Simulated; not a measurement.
# Cu2Ag2Se2, r2SCAN: a self-consistent calculation at fixed positions

Program: an electronic-structure code (development build), plane waves with its own PAW datasets. The cell is disordered. It was generated, and needn't be a real material.

## Input

Lengths are in Å, energies in eV and positions fractional. Keys for the starting density, mixing and convergence are left out.

```yaml
crystal:
  lattice:
    - [4.459419, -0.397589, 0.269928]
    - [-0.453253, 4.512554, -0.081085]
    - [-0.327836, 0.84528, 5.547048]
  atoms:
    - { symbol: Cu, position: [0.12364, 0.120814, 0.453638] }
    - { symbol: Cu, position: [0.732446, 0.481984, 0.129733] }
    - { symbol: Ag, position: [0.26217, 0.028934, 0.00808] }
    - { symbol: Ag, position: [0.670251, 0.330811, 0.638909] }
    - { symbol: Se, position: [0.217378, 0.568369, 0.766807] }
    - { symbol: Se, position: [0.570919, 0.851606, 0.396145] }
kpoints:
  mp_grid: { grid: [4, 4, 3], shift: [0.5, 0.0, 0.5] }
magnetization:
  spin_polarized: false
scf:
  occupations: { method: fermi_dirac, width: 0.0898 }
  lower_state_search: "off"
hamiltonian:
  pseudopotentials: { kind: paw }
  xc: r2scan
basis:
  ecutwfc: 500
```

## Result

- Free energy: -39425.0937 eV per cell, -6570.8489 eV per atom (its zero depends on the PAW datasets)
- Energy extrapolated to zero smearing: -39425.0840 eV per cell
- Valence electrons: 108
- k-points at the start of the run: 24
- Spin: not polarised

Electrons near each atom are the smooth valence density's integral over a sphere (radii in Å: Cu 1.40, Ag 1.40, Se 1.40). The spheres may overlap, only waves up to 11 Å⁻¹ are summed, and the values aren't ionic charges.

| Atom | Electrons |
|---|---|
| Cu 1 | 18.36 |
| Cu 2 | 18.17 |
| Ag 3 | 18.09 |
| Ag 4 | 18.19 |
| Se 5 | 15.09 |
| Se 6 | 15.14 |

Long-wave Fourier components of the smooth valence density, as the integral over the cell of the density times exp(-iG·r), in electrons:

| h k l | d, Å | Re | Im |
|---|---|---|---|
| 0 0 1 | 5.566 | -8.46 | -0.32 |
| 0 1 0 | 4.412 | -0.85 | -13.6 |
| 1 0 0 | 4.404 | -7.76 | -4.18 |
| 0 1 1 | 3.716 | -4.16 | -6.06 |
| 1 0 1 | 3.478 | 12.9 | -4.14 |
| 1 -1 0 | 3.461 | 0.18 | -20.0 |
| 1 0 -1 | 3.430 | -12.4 | -7.81 |
| 0 1 -1 | 3.246 | -15.4 | 19.4 |
| 1 -1 -1 | 3.076 | -2.02 | -8.52 |
| 1 1 0 | 2.859 | 5.74 | -34.7 |
| 1 -1 1 | 2.819 | -12.6 | -36.1 |
| 0 0 2 | 2.783 | 13.3 | -7.16 |
| 1 1 1 | 2.652 | -28.1 | 11.8 |
| 0 1 2 | 2.516 | 16.2 | 16.6 |

This state isn't known to be the ground state.
